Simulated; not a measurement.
# Sc4InGe4Ni2, a composed functional: a self-consistent calculation at fixed positions

Program: an electronic-structure code (development build), plane waves with its own PAW datasets. The cell is a known structure type with other elements put in, then strained and with its atoms displaced. It was generated, and needn't be a real material.

## Input

Lengths are in Å, energies in eV and positions fractional. Keys for the starting density, mixing and convergence are left out.

```yaml
crystal:
  lattice:
    - [-0.054486, 4.086597, -0.0288]
    - [7.33305, -2.142776, 0.155237]
    - [1.998716, 0.016474, -6.118428]
  atoms:
    - { symbol: Sc, position: [0.413362, 0.813535, 0.387305] }
    - { symbol: Sc, position: [0.594017, 0.17724, 0.608407] }
    - { symbol: Sc, position: [0.343531, 0.692145, 0.935774] }
    - { symbol: Sc, position: [0.65462, 0.311253, 0.062081] }
    - { symbol: In, position: [0.997934, 0.000144, 0.997437] }
    - { symbol: Ge, position: [0.204555, 0.4056, 0.727082] }
    - { symbol: Ge, position: [0.788767, 0.592188, 0.271131] }
    - { symbol: Ge, position: [0.061116, 0.128741, 0.337883] }
    - { symbol: Ge, position: [0.942745, 0.874914, 0.660477] }
    - { symbol: Ni, position: [0.21151, 0.431254, 0.358604] }
    - { symbol: Ni, position: [0.772321, 0.565617, 0.64362] }
kpoints:
  mp_grid: { grid: [5, 3, 3], shift: [0.0, 0.5, 0.0] }
magnetization:
  spin_polarized: false
scf:
  occupations: { method: fermi_dirac, width: 0.1239 }
  lower_state_search: "off"
hamiltonian:
  pseudopotentials: { kind: paw }
  xc: { exchange: r2scan, correlation: pbe }
basis:
  ecutwfc: 500
```

## Result

- Free energy: -43080.6945 eV per cell, -3916.4268 eV per atom (its zero depends on the PAW datasets)
- Energy extrapolated to zero smearing: -43080.5960 eV per cell
- Valence electrons: 149
- k-points at the start of the run: 23
- Spin: not polarised

Electrons near each atom are the smooth valence density's integral over a sphere (radii in Å: Sc 1.40, In 1.40, Ge 1.40, Ni 1.38). The spheres may overlap, only waves up to 11 Å⁻¹ are summed, and the values aren't ionic charges.

| Atom | Electrons |
|---|---|
| Sc 1 | 9.53 |
| Sc 2 | 9.54 |
| Sc 3 | 9.53 |
| Sc 4 | 9.54 |
| In 5 | 11.64 |
| Ge 6 | 13.37 |
| Ge 7 | 13.36 |
| Ge 8 | 13.47 |
| Ge 9 | 13.46 |
| Ni 10 | 18.10 |
| Ni 11 | 18.06 |

Long-wave Fourier components of the smooth valence density, as its integral over the cell times exp(-iG·r), in electrons:

| h k l | d, Å | Re | Im |
|---|---|---|---|
| 0 1 0 | 6.986 | -22.1 | -0.36 |
| 0 0 1 | 6.155 | -23.7 | 0.16 |
| 0 1 1 | 5.481 | 3.43 | 0.80 |
| 0 1 -1 | 4.066 | 18.6 | -0.03 |
| 1 -1 0 | 3.953 | 21.9 | 1.04 |
| 1 0 0 | 3.890 | 19.9 | 0.55 |
| 0 2 1 | 3.510 | -16.4 | 1.21 |
| 0 2 0 | 3.493 | 15.9 | 0.17 |
| 1 0 1 | 3.438 | -13.2 | -0.33 |
| 1 -1 -1 | 3.437 | -15.1 | -1.32 |
| 1 -1 1 | 3.226 | 4.95 | -0.36 |
| 0 1 2 | 3.180 | 21.7 | -0.24 |
| 1 0 -1 | 3.156 | 4.52 | 0.31 |
| 1 -2 0 | 3.118 | -3.51 | -0.27 |

This state isn't known to be the ground state.
